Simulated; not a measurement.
# Pb6Tb2, r2SCAN: a self-consistent calculation at fixed positions

Program: an electronic-structure code (development build), plane waves with its own PAW datasets. The cell is strained, with displaced atoms. It was generated, and needn't be a real material.

## Input

Lengths are in Å, energies in eV and positions fractional. Keys for the starting density, mixing and convergence are left out.

```yaml
crystal:
  lattice:
    - [9.89211, 0.028949, -0.074388]
    - [0.014474, 4.848429, 0.016209]
    - [-0.037194, 0.016209, 4.953078]
  atoms:
    - { symbol: Pb, position: [0.982378, 0.506902, 0.435157] }
    - { symbol: Pb, position: [0.501842, 0.548163, 0.508866] }
    - { symbol: Pb, position: [0.231954, 0.990622, 0.447602] }
    - { symbol: Pb, position: [0.726616, 0.975822, 0.50776] }
    - { symbol: Pb, position: [0.274921, 0.540472, 0.977352] }
    - { symbol: Pb, position: [0.774611, 0.46764, 0.96317] }
    - { symbol: Tb, position: [0.002907, 0.973181, 0.007621] }
    - { symbol: Tb, position: [0.517645, 0.992221, 0.016954] }
kpoints:
  mp_grid: { grid: [2, 4, 4], shift: [0.5, 0.0, 0.5] }
magnetization:
  spin_polarized: false
scf:
  occupations: { method: fermi_dirac }
  lower_state_search: standard
hamiltonian:
  pseudopotentials: { kind: paw }
  xc: r2scan
basis:
  ecutwfc: 500
```

## Result

- Free energy: -91430.5968 eV per cell, -11428.8246 eV per atom (its zero depends on the PAW datasets)
- Energy extrapolated to zero smearing: -91430.4066 eV per cell
- Valence electrons: 122
- k-points at the start of the run: 16
- Spin: not polarised

Electrons near each atom are the smooth valence density's integral over a sphere (radii in Å: Pb 1.40, Tb 1.40). The spheres may overlap, only waves up to 11 Å⁻¹ are summed, and the values aren't ionic charges.

| Atom | Electrons |
|---|---|
| Pb 1 | 12.09 |
| Pb 2 | 12.09 |
| Pb 3 | 12.05 |
| Pb 4 | 12.10 |
| Pb 5 | 12.05 |
| Pb 6 | 12.09 |
| Tb 7 | 16.79 |
| Tb 8 | 16.78 |

Long-wave Fourier components of the smooth valence density, as its integral over the cell times exp(-iG·r), in electrons:

| h k l | d, Å | Re | Im |
|---|---|---|---|
| 1 0 0 | 9.891 | -0.43 | 3.19 |
| 0 0 1 | 4.953 | 9.89 | -5.04 |
| 2 0 0 | 4.946 | 10.0 | -0.75 |
| 0 1 0 | 4.848 | 9.57 | 9.74 |
| 1 0 -1 | 4.455 | 5.45 | 3.64 |
| 1 0 1 | 4.402 | -2.67 | -4.50 |
| 1 1 0 | 4.364 | 2.70 | -1.84 |
| 1 -1 0 | 4.343 | -4.30 | 1.59 |
| 2 0 -1 | 3.526 | 9.97 | 10.4 |
| 0 1 1 | 3.476 | 8.62 | -5.97 |
| 2 0 1 | 3.474 | 7.77 | -0.91 |
| 2 1 0 | 3.473 | 8.34 | -10.9 |
| 0 1 -1 | 3.453 | 7.82 | 3.12 |
| 2 -1 0 | 3.452 | 7.25 | -18.0 |

This state isn't known to be the ground state.
